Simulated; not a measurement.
# SrGaHSi, HSE06 with spin-orbit coupling: a self-consistent calculation at fixed positions

Program: an electronic-structure code (development build), plane waves with its own PAW datasets. The cell is strained, with displaced atoms. It was generated, and needn't be a real material.

## Input

Lengths are in Å, energies in eV and positions fractional. Keys for the starting density, mixing and convergence are left out.

```yaml
crystal:
  lattice:
    - [2.122596, 3.664197, 0.007838]
    - [-2.136418, 3.672177, -0.007221]
    - [0.017987, 0.000426, 5.045432]
  atoms:
    - { symbol: Sr, position: [0.015107, 0.99559, 0.018502] }
    - { symbol: Ga, position: [0.673545, 0.65659, 0.546468] }
    - { symbol: H, position: [0.684155, 0.653072, 0.931929] }
    - { symbol: Si, position: [0.383998, 0.330677, 0.482913] }
kpoints:
  mp_grid: { grid: [3, 3, 2], shift: [0, 0, 0] }
magnetization:
  noncollinear: true
  spin_orbit: true
scf:
  occupations: { method: gaussian, width: 0.2013 }
hamiltonian:
  pseudopotentials: { kind: paw_fr }
  xc: hse06
basis:
  ecutwfc: 420
```

## Result

The hybrid ran on the mesh above. Its free energy and density were then corrected to a 5×5×4 mesh, by adding the change that a PBE run showed between the two meshes.

- Free energy: -7982.4176 eV per cell, -1995.6044 eV per atom (its zero depends on the PAW datasets)
- Valence electrons: 28
- k-points at the start of the run: 10
- Spin: spinor wavefunctions, with every site's spin moment under 0.01 μB

Electrons near each atom are the smooth valence density's integral over a sphere (radii in Å: Sr 1.40, Ga 1.40, H 0.66, Si 1.40). The spheres may overlap, only waves up to 11 Å⁻¹ are summed, and the values aren't ionic charges.

| Atom | Electrons |
|---|---|
| Sr 1 | 8.00 |
| Ga 2 | 12.18 |
| H 3 | 0.65 |
| Si 4 | 3.36 |

Long-wave Fourier components of the smooth valence density, as its integral over the cell times exp(-iG·r), in electrons:

| h k l | d, Å | Re | Im |
|---|---|---|---|
| 0 0 1 | 5.045 | -5.32 | 2.46 |
| 0 1 0 | 3.689 | -1.27 | 7.61 |
| 1 0 0 | 3.677 | -0.68 | 7.93 |
| 1 1 0 | 3.668 | -0.05 | -8.07 |
| 0 1 -1 | 2.987 | 12.0 | -3.52 |
| 1 0 1 | 2.981 | 6.31 | -8.54 |
| 0 1 1 | 2.970 | 6.91 | -7.67 |
| 1 1 1 | 2.967 | 11.2 | 3.75 |
| 1 1 -1 | 2.967 | 5.92 | 7.56 |
| 1 0 -1 | 2.963 | 11.7 | -5.04 |
| 0 0 2 | 2.523 | 11.3 | -4.78 |
| 1 -1 0 | 2.130 | 10.5 | -1.23 |
| 1 2 0 | 2.124 | 10.4 | 0.51 |
| 2 1 0 | 2.117 | 10.4 | -0.69 |

This state isn't known to be the ground state.
